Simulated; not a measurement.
# Cu2NaPbF6, PBE: a self-consistent calculation at fixed positions

Program: an electronic-structure code (development build), plane waves with its own PAW datasets. The cell is a known structure type with other elements put in, at an estimated volume. It was generated, and needn't be a real material.

## Input

Lengths are in Å, energies in eV and positions fractional. Keys for the starting density, mixing and convergence are left out.

```yaml
crystal:
  lattice:
    - [0.0, 3.857533, 3.857533]
    - [3.857533, 0.0, 3.857533]
    - [3.857533, 3.857533, 0.0]
  atoms:
    - { symbol: Cu, position: [0.25, 0.25, 0.25] }
    - { symbol: Cu, position: [0.75, 0.75, 0.75] }
    - { symbol: Na, position: [0.5, 0.5, 0.5] }
    - { symbol: Pb, position: [0.0, 0.0, 0.0] }
    - { symbol: F, position: [0.77, 0.23, 0.23] }
    - { symbol: F, position: [0.23, 0.77, 0.23] }
    - { symbol: F, position: [0.23, 0.77, 0.77] }
    - { symbol: F, position: [0.77, 0.23, 0.77] }
    - { symbol: F, position: [0.23, 0.23, 0.77] }
    - { symbol: F, position: [0.77, 0.77, 0.23] }
kpoints:
  mp_grid: { grid: [4, 4, 4], shift: [0.0, 0.0, 0.0] }
magnetization:
  spin_polarized: false
scf:
  occupations: { method: gaussian, width: 0.0492 }
  lower_state_search: "off"
hamiltonian:
  pseudopotentials: { kind: paw }
  xc: pbe
basis:
  ecutwfc: 420
```

## Result

- Free energy: -31479.5133 eV per cell, -3147.9513 eV per atom (its zero depends on the PAW datasets)
- Energy extrapolated to zero smearing: -31479.5100 eV per cell
- Valence electrons: 103
- k-points at the start of the run: 8
- Spin: not polarised

Electrons near each atom are the smooth valence density's integral over a sphere (radii in Å: Cu 1.40, Na 1.40, Pb 1.40, F 0.96). The spheres may overlap, only waves up to 11 Å⁻¹ are summed, and the values aren't ionic charges.

| Atom | Electrons |
|---|---|
| Cu 1 | 17.99 |
| Cu 2 | 17.99 |
| Na 3 | 8.94 |
| Pb 4 | 15.27 |
| F 5 | 6.92 |
| F 6 | 6.92 |
| F 7 | 6.92 |
| F 8 | 6.92 |
| F 9 | 6.92 |
| F 10 | 6.92 |

Long-wave Fourier components of the smooth valence density, as its integral over the cell times exp(-iG·r), in electrons:

| h k l | d, Å | Re | Im |
|---|---|---|---|
| 0 0 1 | 4.454 | 7.09 | 0.00 |
| 0 1 0 | 4.454 | 7.09 | 0.00 |
| 1 0 0 | 4.454 | 7.09 | 0.00 |
| 1 1 1 | 4.454 | 7.09 | 0.00 |
| 0 1 1 | 3.857 | -3.00 | 0.00 |
| 1 0 1 | 3.857 | -3.00 | 0.00 |
| 1 1 0 | 3.857 | -3.00 | 0.00 |
| 0 1 -1 | 2.728 | 31.4 | 0.00 |
| 1 0 -1 | 2.728 | 31.4 | 0.00 |
| 1 1 2 | 2.728 | 31.4 | 0.00 |
| 1 2 1 | 2.728 | 31.4 | 0.00 |
| 1 -1 0 | 2.728 | 31.4 | 0.00 |
| 2 1 1 | 2.728 | 31.4 | 0.00 |
| 0 1 2 | 2.326 | -1.36 | 0.00 |

This state isn't known to be the ground state.
